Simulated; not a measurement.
# Si2Te4F, HSE06: a self-consistent calculation at fixed positions

Program: an electronic-structure code (development build), plane waves with its own PAW datasets. The cell is a crystal's, with a point defect. It was generated, and needn't be a real material.

## Input

Lengths are in Å, energies in eV and positions fractional. Keys for the starting density, mixing and convergence are left out.

```yaml
crystal:
  lattice:
    - [6.538736, 3.531229, -0.186151]
    - [-2.329211, 3.7904, -0.084111]
    - [4.353986, -0.328031, 6.775759]
  atoms:
    - { symbol: Si, position: [0.992529, 0.981115, 0.998734] }
    - { symbol: Si, position: [0.507489, 0.496166, 0.989453] }
    - { symbol: Te, position: [0.037338, 0.630819, 0.257097] }
    - { symbol: Te, position: [0.532238, 0.153695, 0.257152] }
    - { symbol: Te, position: [0.466474, 0.873465, 0.728843] }
    - { symbol: Te, position: [0.968792, 0.349619, 0.719856] }
    - { symbol: F, position: [0.126117, 0.730964, 0.529801] }
kpoints:
  mp_grid: { grid: [2, 3, 2], shift: [0, 0, 0] }
magnetization:
  spin_polarized: false
scf:
  occupations: { method: fermi_dirac }
hamiltonian:
  pseudopotentials: { kind: paw }
  xc: hse06
total_charge: 2
basis:
  ecutwfc: 420
```

## Result

The hybrid ran on the mesh above. Its free energy and density were then corrected to a 3×4×3 mesh, by adding the change that a PBE run showed between the two meshes.

- Free energy: -30021.9768 eV per cell, -4288.8538 eV per atom (its zero depends on the PAW datasets)
- Valence electrons: 77
- k-points at the start of the run: 8
- Spin: not polarised

Electrons near each atom are the smooth valence density's integral over a sphere (radii in Å: Si 1.40, Te 1.40, F 0.96). The spheres may overlap, only waves up to 11 Å⁻¹ are summed, and the values aren't ionic charges.

| Atom | Electrons |
|---|---|
| Si 1 | 2.52 |
| Si 2 | 2.50 |
| Te 3 | 13.61 |
| Te 4 | 13.66 |
| Te 5 | 13.66 |
| Te 6 | 13.57 |
| F 7 | 6.59 |

Long-wave Fourier components of the smooth valence density, as its integral over the cell times exp(-iG·r), in electrons:

| h k l | d, Å | Re | Im |
|---|---|---|---|
| 0 0 1 | 6.816 | -6.39 | 1.11 |
| 1 0 0 | 6.657 | 4.53 | -5.16 |
| 1 0 1 | 6.376 | -4.63 | 5.51 |
| 0 1 -1 | 4.272 | 2.21 | -7.62 |
| 0 1 0 | 4.172 | -0.65 | 4.16 |
| 1 0 -1 | 3.966 | -5.47 | 3.68 |
| 1 -1 1 | 3.908 | -15.2 | 1.06 |
| 1 0 2 | 3.788 | 3.04 | -6.17 |
| 1 1 0 | 3.716 | -13.2 | 5.29 |
| 2 0 1 | 3.706 | -17.4 | 4.97 |
| 0 0 2 | 3.408 | -31.8 | -6.58 |
| 1 -1 2 | 3.403 | 33.1 | 2.73 |
| 1 -1 0 | 3.378 | -33.9 | -3.85 |
| 1 1 -1 | 3.347 | -34.0 | -2.31 |

This state isn't known to be the ground state.
